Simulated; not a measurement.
# Nb4Ir4Si4, a composed functional: a self-consistent calculation at fixed positions

Program: an electronic-structure code (development build), plane waves with its own PAW datasets. The cell is disordered. It was generated, and needn't be a real material.

## Input

Lengths are in Å, energies in eV and positions fractional. Keys for the starting density, mixing and convergence are left out.

```yaml
crystal:
  lattice:
    - [6.058993, 0.094726, -0.254623]
    - [-0.566457, 5.78719, 1.015154]
    - [-0.43638, 0.986161, 5.748834]
  atoms:
    - { symbol: Nb, position: [0.070364, 0.440218, 0.428671] }
    - { symbol: Nb, position: [0.901795, 0.144941, 0.868543] }
    - { symbol: Nb, position: [0.441804, 0.115945, 0.755208] }
    - { symbol: Nb, position: [0.824106, 0.637327, 0.717999] }
    - { symbol: Ir, position: [0.96433, 0.018595, 0.355186] }
    - { symbol: Ir, position: [0.36643, 0.180377, 0.27906] }
    - { symbol: Ir, position: [0.264304, 0.462924, 0.853417] }
    - { symbol: Ir, position: [0.162515, 0.777976, 0.012582] }
    - { symbol: Si, position: [0.442646, 0.792602, 0.568752] }
    - { symbol: Si, position: [0.515484, 0.860172, 0.195077] }
    - { symbol: Si, position: [0.651687, 0.420038, 0.429835] }
    - { symbol: Si, position: [0.790965, 0.696208, 0.116073] }
kpoints:
  mp_grid: { grid: [3, 3, 4], shift: [0.0, 0.0, 0.0] }
magnetization:
  spin_polarized: false
scf:
  occupations: { method: fermi_dirac }
  lower_state_search: "off"
hamiltonian:
  pseudopotentials: { kind: paw }
  xc: { exchange: { pbe: 0.84, b88: 0.16 }, correlation: pbesol }
basis:
  ecutwfc: 420
```

## Result

- Free energy: -68627.5247 eV per cell, -5718.9604 eV per atom (its zero depends on the PAW datasets)
- Energy extrapolated to zero smearing: -68627.3522 eV per cell
- Valence electrons: 136
- k-points at the start of the run: 19
- Spin: not polarised

Electrons near each atom are the smooth valence density's integral over a sphere (radii in Å: Nb 1.40, Ir 1.40, Si 1.40). The spheres may overlap, only waves up to 11 Å⁻¹ are summed, and the values aren't ionic charges.

| Atom | Electrons |
|---|---|
| Nb 1 | 11.59 |
| Nb 2 | 11.51 |
| Nb 3 | 11.68 |
| Nb 4 | 11.60 |
| Ir 5 | 15.97 |
| Ir 6 | 16.35 |
| Ir 7 | 16.29 |
| Ir 8 | 16.39 |
| Si 9 | 4.06 |
| Si 10 | 4.25 |
| Si 11 | 3.98 |
| Si 12 | 4.26 |

Long-wave Fourier components of the smooth valence density, as the integral over the cell of the density times exp(-iG·r), in electrons:

| h k l | d, Å | Re | Im |
|---|---|---|---|
| 1 0 0 | 6.018 | 17.7 | -22.9 |
| 0 1 0 | 5.540 | 5.72 | -8.99 |
| 0 0 1 | 5.476 | 5.42 | 4.36 |
| 0 1 1 | 4.776 | -4.52 | -5.10 |
| 1 0 -1 | 4.242 | 4.44 | -8.40 |
| 1 -1 0 | 4.187 | 4.56 | -4.47 |
| 1 -1 -1 | 3.987 | -1.74 | 8.60 |
| 1 1 0 | 3.973 | -8.29 | 16.4 |
| 1 0 1 | 3.882 | -6.42 | -16.1 |
| 1 1 1 | 3.535 | 11.0 | 4.90 |
| 0 1 -1 | 3.371 | 3.61 | 24.3 |
| 2 0 0 | 3.009 | 1.83 | 18.3 |
| 1 1 -1 | 2.970 | 17.2 | 12.5 |
| 1 -1 1 | 2.913 | -12.5 | -6.63 |

This state isn't known to be the ground state.
